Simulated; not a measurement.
# Pb4F12Cs4, a composed functional: a self-consistent calculation at fixed positions

Program: an electronic-structure code (development build), plane waves with its own PAW datasets. The cell is strained, with displaced atoms. It was generated, and needn't be a real material.

## Input

Lengths are in Å, energies in eV and positions fractional. Keys for the starting density, mixing and convergence are left out.

```yaml
crystal:
  lattice:
    - [9.312977, 0.10635, 0.026811]
    - [0.10635, 9.583704, 0.046352]
    - [0.013405, 0.023176, 4.922321]
  atoms:
    - { symbol: Pb, position: [0.009645, 0.994645, 0.981689] }
    - { symbol: Pb, position: [0.998381, 0.503008, 0.993492] }
    - { symbol: Pb, position: [0.495844, 0.008222, 0.010504] }
    - { symbol: Pb, position: [0.508192, 0.502861, 0.015507] }
    - { symbol: F, position: [0.238406, 0.999222, 0.015091] }
    - { symbol: F, position: [0.240931, 0.489099, 0.021748] }
    - { symbol: F, position: [0.741611, 0.992256, 0.972007] }
    - { symbol: F, position: [0.738078, 0.489838, 0.973316] }
    - { symbol: F, position: [0.000227, 0.25521, 0.998034] }
    - { symbol: F, position: [0.999339, 0.768303, 0.964079] }
    - { symbol: F, position: [0.507487, 0.246385, 0.994936] }
    - { symbol: F, position: [0.491044, 0.751957, 0.996436] }
    - { symbol: F, position: [0.017723, 0.019965, 0.500165] }
    - { symbol: F, position: [0.005245, 0.501792, 0.486354] }
    - { symbol: F, position: [0.503072, 0.000354, 0.511329] }
    - { symbol: F, position: [0.504368, 0.500322, 0.505521] }
    - { symbol: Cs, position: [0.245664, 0.247034, 0.531972] }
    - { symbol: Cs, position: [0.242272, 0.749333, 0.492806] }
    - { symbol: Cs, position: [0.741689, 0.239105, 0.502499] }
    - { symbol: Cs, position: [0.753367, 0.744384, 0.489379] }
kpoints:
  mp_grid: { grid: [2, 2, 4], shift: [0.0, 0.0, 0.5] }
magnetization:
  spin_polarized: false
scf:
  occupations: { method: gaussian, width: 0.2348 }
  lower_state_search: "off"
hamiltonian:
  pseudopotentials: { kind: paw }
  xc: { exchange: slater, correlation: pbe }
basis:
  ecutwfc: 420
```

## Result

- Free energy: -77214.6259 eV per cell, -3860.7313 eV per atom (its zero depends on the PAW datasets)
- Energy extrapolated to zero smearing: -77214.6259 eV per cell
- Valence electrons: 176
- k-points at the start of the run: 8
- Spin: not polarised

Electrons near each atom are the smooth valence density's integral over a sphere (radii in Å: Pb 1.40, F 0.96, Cs 1.40). The spheres may overlap, only waves up to 11 Å⁻¹ are summed, and the values aren't ionic charges.

| Atom | Electrons |
|---|---|
| Pb 1 | 11.99 |
| Pb 2 | 11.86 |
| Pb 3 | 11.88 |
| Pb 4 | 11.91 |
| F 5 | 6.66 |
| F 6 | 6.62 |
| F 7 | 6.62 |
| F 8 | 6.65 |
| F 9 | 6.61 |
| F 10 | 6.64 |
| F 11 | 6.63 |
| F 12 | 6.61 |
| F 13 | 6.61 |
| F 14 | 6.60 |
| F 15 | 6.60 |
| F 16 | 6.60 |
| Cs 17 | 6.64 |
| Cs 18 | 6.64 |
| Cs 19 | 6.64 |
| Cs 20 | 6.64 |

Long-wave Fourier components of the smooth valence density, as the integral over the cell of the density times exp(-iG·r), in electrons:

| h k l | d, Å | Re | Im |
|---|---|---|---|
| 0 1 0 | 9.582 | 1.17 | -1.17 |
| 1 0 0 | 9.311 | 0.33 | -1.04 |
| 1 1 0 | 6.754 | 0.68 | -1.32 |
| 1 -1 0 | 6.604 | 0.24 | -2.92 |
| 0 0 1 | 4.922 | 45.1 | 3.27 |
| 0 2 0 | 4.791 | 45.2 | -0.24 |
| 2 0 0 | 4.656 | 45.1 | -8.21 |
| 0 1 1 | 4.395 | 0.85 | 2.48 |
| 0 1 -1 | 4.362 | 0.24 | -2.18 |
| 1 0 1 | 4.361 | -2.85 | 3.04 |
| 1 0 -1 | 4.342 | 2.25 | -2.71 |
| 1 2 0 | 4.300 | -0.07 | 1.14 |
| 2 1 0 | 4.225 | -1.80 | -0.78 |
| 1 -2 0 | 4.221 | -0.44 | -2.61 |

This state isn't known to be the ground state.
